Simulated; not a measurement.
# CaB5, PBE: a self-consistent calculation at fixed positions

Program: an electronic-structure code (development build), plane waves with its own PAW datasets. The cell is a crystal's, with a point defect. It was generated, and needn't be a real material.

## Input

Lengths are in Å, energies in eV and positions fractional. Keys for the starting density, mixing and convergence are left out.

```yaml
crystal:
  lattice:
    - [3.967151, 0.148323, 0.128145]
    - [0.148323, 4.037947, -0.006436]
    - [0.128145, -0.006436, 4.170086]
  atoms:
    - { symbol: Ca, position: [0.50792, 0.504781, 0.49635] }
    - { symbol: B, position: [0.005576, 0.998524, 0.290639] }
    - { symbol: B, position: [0.005145, 0.998987, 0.719289] }
    - { symbol: B, position: [0.707077, 0.996599, 0.999112] }
    - { symbol: B, position: [0.005136, 0.2978, 0.996778] }
    - { symbol: B, position: [0.996293, 0.70673, 0.000196] }
kpoints:
  mp_grid: { grid: [5, 5, 4], shift: [0.0, 0.5, 0.5] }
magnetization:
  spin_polarized: false
scf:
  occupations: { method: cold, width: 0.1247 }
  lower_state_search: "off"
hamiltonian:
  pseudopotentials: { kind: paw }
  xc: pbe
basis:
  ecutwfc: 420
```

## Result

- Free energy: -2595.0897 eV per cell, -432.5150 eV per atom (its zero depends on the PAW datasets)
- Energy extrapolated to zero smearing: -2595.0903 eV per cell
- Valence electrons: 25
- k-points at the start of the run: 50
- Spin: not polarised

Electrons near each atom are the smooth valence density's integral over a sphere (radii in Å: Ca 1.40, B 1.15). The spheres may overlap, only waves up to 11 Å⁻¹ are summed, and the values aren't ionic charges.

| Atom | Electrons |
|---|---|
| Ca 1 | 8.44 |
| B 2 | 3.30 |
| B 3 | 3.52 |
| B 4 | 3.39 |
| B 5 | 3.44 |
| B 6 | 3.67 |

Long-wave Fourier components of the smooth valence density, as its integral over the cell times exp(-iG·r), in electrons:

| h k l | d, Å | Re | Im |
|---|---|---|---|
| 0 0 1 | 4.164 | -1.88 | -0.08 |
| 0 1 0 | 4.029 | -2.14 | 0.31 |
| 1 0 0 | 3.953 | 0.59 | 2.06 |
| 1 0 1 | 2.962 | 7.42 | 1.30 |
| 1 1 0 | 2.933 | 7.00 | 0.86 |
| 0 1 -1 | 2.905 | 5.23 | -0.27 |
| 0 1 1 | 2.886 | 5.29 | 0.09 |
| 1 0 -1 | 2.780 | 6.94 | 0.78 |
| 1 -1 0 | 2.723 | 6.66 | 0.94 |
| 1 1 1 | 2.447 | -5.96 | 1.23 |
| 1 1 -1 | 2.352 | -5.58 | 1.27 |
| 1 -1 1 | 2.331 | -5.39 | 0.80 |
| 1 -1 -1 | 2.230 | -4.90 | 0.81 |
| 0 0 2 | 2.082 | 4.43 | 0.28 |

This state isn't known to be the ground state.
